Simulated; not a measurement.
# Pb2Rh2, PBE: a self-consistent calculation at fixed positions

Program: an electronic-structure code (development build), plane waves with its own PAW datasets. The cell is a known structure type with other elements put in, then strained and with its atoms displaced. It was generated, and needn't be a real material.

## Input

Lengths are in Å, energies in eV and positions fractional. Keys for the starting density, mixing and convergence are left out.

```yaml
crystal:
  lattice:
    - [3.944329, 0.029924, 0.034649]
    - [-1.946249, 3.455144, 0.006633]
    - [0.048299, 0.038561, 5.583376]
  atoms:
    - { symbol: Pb, position: [0.357305, 0.685999, 0.239503] }
    - { symbol: Pb, position: [0.658128, 0.321624, 0.73849] }
    - { symbol: Rh, position: [0.001445, 0.998356, 0.004074] }
    - { symbol: Rh, position: [0.969939, 0.983707, 0.508959] }
kpoints:
  mp_grid: { grid: [5, 5, 3], shift: [0.0, 0.0, 0.5] }
magnetization:
  spin_polarized: false
scf:
  occupations: { method: cold, width: 0.0296 }
  lower_state_search: "off"
hamiltonian:
  pseudopotentials: { kind: paw }
  xc: pbe
basis:
  ecutwfc: 420
```

## Result

- Free energy: -36618.2103 eV per cell, -9154.5526 eV per atom (its zero depends on the PAW datasets)
- Energy extrapolated to zero smearing: -36618.2102 eV per cell
- Valence electrons: 62
- k-points at the start of the run: 38
- Spin: not polarised

Electrons near each atom are the smooth valence density's integral over a sphere (radii in Å: Pb 1.40, Rh 1.40). The spheres may overlap, only waves up to 11 Å⁻¹ are summed, and the values aren't ionic charges.

| Atom | Electrons |
|---|---|
| Pb 1 | 12.29 |
| Pb 2 | 12.31 |
| Rh 3 | 16.51 |
| Rh 4 | 16.52 |

Long-wave Fourier components of the smooth valence density, as its integral over the cell times exp(-iG·r), in electrons:

| h k l | d, Å | Re | Im |
|---|---|---|---|
| 0 0 1 | 5.582 | -0.05 | 0.45 |
| 0 1 0 | 3.470 | 16.8 | 1.53 |
| 1 0 0 | 3.451 | 13.7 | 2.64 |
| 1 -1 0 | 3.407 | 15.3 | 1.01 |
| 0 1 1 | 2.965 | 13.4 | -0.05 |
| 1 0 1 | 2.964 | -11.8 | -2.05 |
| 0 1 -1 | 2.929 | -13.0 | -0.06 |
| 1 -1 1 | 2.919 | 12.6 | -0.24 |
| 1 0 -1 | 2.907 | 11.9 | -3.76 |
| 1 -1 -1 | 2.897 | -12.3 | -0.27 |
| 0 0 2 | 2.791 | 6.34 | -3.59 |
| 1 0 2 | 2.194 | 21.1 | 0.64 |
| 0 1 2 | 2.189 | 19.3 | 0.07 |
| 1 -1 2 | 2.168 | 19.8 | -0.18 |

This state isn't known to be the ground state.
